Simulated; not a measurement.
# Ca2Al2Se9, PBEsol: a self-consistent calculation at fixed positions

Program: an electronic-structure code (development build), plane waves with its own PAW datasets. The cell is a crystal's, with a point defect. It was generated, and needn't be a real material.

## Input

Lengths are in Å, energies in eV and positions fractional. Keys for the starting density, mixing and convergence are left out.

```yaml
crystal:
  lattice:
    - [5.41449, 3.895757, -0.089583]
    - [5.434415, -3.923236, -0.028007]
    - [3.963285, 0.055092, -8.404564]
  atoms:
    - { symbol: Ca, position: [0.533107, 0.487287, 0.735783] }
    - { symbol: Ca, position: [0.424504, 0.559434, 0.257058] }
    - { symbol: Al, position: [0.966107, 0.00458, 0.015329] }
    - { symbol: Al, position: [0.007193, 0.006391, 0.510233] }
    - { symbol: Se, position: [0.948527, 0.053388, 0.750351] }
    - { symbol: Se, position: [0.066703, 0.94991, 0.266676] }
    - { symbol: Se, position: [0.679394, 0.302506, 0.036961] }
    - { symbol: Se, position: [0.707124, 0.275558, 0.464842] }
    - { symbol: Se, position: [0.244092, 0.694956, 0.987364] }
    - { symbol: Se, position: [0.312149, 0.718098, 0.533881] }
    - { symbol: Se, position: [0.754982, 0.831335, 0.095926] }
    - { symbol: Se, position: [0.187029, 0.240455, 0.400448] }
    - { symbol: Se, position: [0.804121, 0.765653, 0.609582] }
kpoints:
  mp_grid: { grid: [3, 3, 2], shift: [0.5, 0.5, 0.0] }
magnetization:
  spin_polarized: false
scf:
  occupations: { method: gaussian, width: 0.0478 }
  lower_state_search: "off"
hamiltonian:
  pseudopotentials: { kind: paw }
  xc: pbesol
total_charge: 1
basis:
  ecutwfc: 420
```

## Result

- Free energy: -53459.8749 eV per cell, -4112.2981 eV per atom (its zero depends on the PAW datasets)
- Energy extrapolated to zero smearing: -53459.8644 eV per cell
- Valence electrons: 169
- k-points at the start of the run: 10
- Spin: not polarised

Electrons near each atom are the smooth valence density's integral over a sphere (radii in Å: Ca 1.40, Al 1.40, Se 1.40). The spheres may overlap, only waves up to 11 Å⁻¹ are summed, and the values aren't ionic charges.

| Atom | Electrons |
|---|---|
| Ca 1 | 8.54 |
| Ca 2 | 8.51 |
| Al 3 | 3.37 |
| Al 4 | 3.72 |
| Se 5 | 15.00 |
| Se 6 | 15.00 |
| Se 7 | 14.96 |
| Se 8 | 14.89 |
| Se 9 | 14.94 |
| Se 10 | 15.02 |
| Se 11 | 15.10 |
| Se 12 | 15.04 |
| Se 13 | 14.97 |

Long-wave Fourier components of the smooth valence density, as its integral over the cell times exp(-iG·r), in electrons:

| h k l | d, Å | Re | Im |
|---|---|---|---|
| 0 0 1 | 8.360 | -14.0 | -10.3 |
| 0 1 0 | 6.136 | 9.79 | 14.4 |
| 1 0 0 | 6.069 | 11.0 | 10.8 |
| 1 0 1 | 5.746 | -18.4 | 11.4 |
| 0 1 1 | 5.712 | -8.62 | 6.97 |
| 1 1 1 | 5.353 | 5.28 | 18.7 |
| 1 1 0 | 4.881 | 62.3 | 10.7 |
| 0 1 -1 | 4.425 | 6.74 | 13.0 |
| 1 0 -1 | 4.359 | 8.44 | 9.52 |
| 1 1 2 | 4.210 | 15.2 | 17.5 |
| 0 0 2 | 4.180 | 21.9 | -14.4 |
| 1 0 2 | 4.015 | 15.4 | 10.0 |
| 0 1 2 | 3.973 | 18.8 | -0.31 |
| 1 -1 0 | 3.909 | 24.4 | 6.49 |

This state isn't known to be the ground state.
